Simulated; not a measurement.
# Cl6Al2CeBr, a composed functional: a self-consistent calculation at fixed positions

Program: an electronic-structure code (development build), plane waves with its own PAW datasets. The cell is a crystal's, with a point defect. It was generated, and needn't be a real material.

## Input

Lengths are in Å, energies in eV and positions fractional. Keys for the starting density, mixing and convergence are left out.

```yaml
crystal:
  lattice:
    - [7.075736, 0.008124, 0.011991]
    - [-3.530833, 6.09418, -0.008646]
    - [0.009686, -0.002472, 5.704849]
  atoms:
    - { symbol: Cl, position: [0.160238, 0.828734, 0.257805] }
    - { symbol: Cl, position: [0.183817, 0.350321, 0.264459] }
    - { symbol: Cl, position: [0.647407, 0.820447, 0.271409] }
    - { symbol: Cl, position: [0.841279, 0.177083, 0.746332] }
    - { symbol: Cl, position: [0.332847, 0.164066, 0.747286] }
    - { symbol: Cl, position: [0.831933, 0.657468, 0.745086] }
    - { symbol: Al, position: [0.320261, 0.661747, 0.253318] }
    - { symbol: Al, position: [0.657765, 0.33835, 0.750407] }
    - { symbol: Ce, position: [0.991323, 0.005645, 0.005428] }
    - { symbol: Br, position: [0.384348, 0.793816, 0.732627] }
kpoints:
  mp_grid: { grid: [3, 3, 3], shift: [0.0, 0.5, 0.5] }
magnetization:
  spin_polarized: false
scf:
  occupations: { method: gaussian, width: 0.0175 }
  lower_state_search: standard
hamiltonian:
  pseudopotentials: { kind: paw }
  xc: { exchange: r2scan, correlation: pbe }
basis:
  ecutwfc: 500
```

## Result

- Free energy: -16972.6236 eV per cell, -1697.2624 eV per atom (its zero depends on the PAW datasets)
- Energy extrapolated to zero smearing: -16972.6232 eV per cell
- Valence electrons: 67
- k-points at the start of the run: 14
- Spin: not polarised

Electrons near each atom are the smooth valence density's integral over a sphere (radii in Å: Cl 1.28, Al 1.40, Ce 1.40, Br 1.40). The spheres may overlap, only waves up to 11 Å⁻¹ are summed, and the values aren't ionic charges.

| Atom | Electrons |
|---|---|
| Cl 1 | 6.48 |
| Cl 2 | 6.51 |
| Cl 3 | 6.47 |
| Cl 4 | 6.47 |
| Cl 5 | 6.50 |
| Cl 6 | 6.48 |
| Al 7 | 3.36 |
| Al 8 | 3.15 |
| Ce 9 | 9.66 |
| Br 10 | 6.20 |

Long-wave Fourier components of the smooth valence density, as its integral over the cell times exp(-iG·r), in electrons:

| h k l | d, Å | Re | Im |
|---|---|---|---|
| 1 0 0 | 6.126 | 8.10 | -4.05 |
| 1 -1 0 | 6.114 | 7.76 | 3.57 |
| 0 1 0 | 6.098 | 12.9 | 5.49 |
| 0 0 1 | 5.705 | 6.16 | 5.46 |
| 1 0 1 | 4.180 | -0.28 | -2.07 |
| 1 -1 1 | 4.178 | 15.0 | -4.35 |
| 1 0 -1 | 4.170 | 15.0 | 3.36 |
| 0 1 -1 | 4.168 | -0.05 | -2.56 |
| 0 1 1 | 4.164 | 13.5 | 0.28 |
| 1 -1 -1 | 4.164 | -1.14 | 3.73 |
| 2 -1 0 | 3.538 | 2.59 | 0.29 |
| 1 1 0 | 3.529 | 0.74 | -3.68 |
| 1 -2 0 | 3.522 | 0.03 | 3.88 |
| 2 0 0 | 3.063 | -5.50 | 3.45 |

This state isn't known to be the ground state.
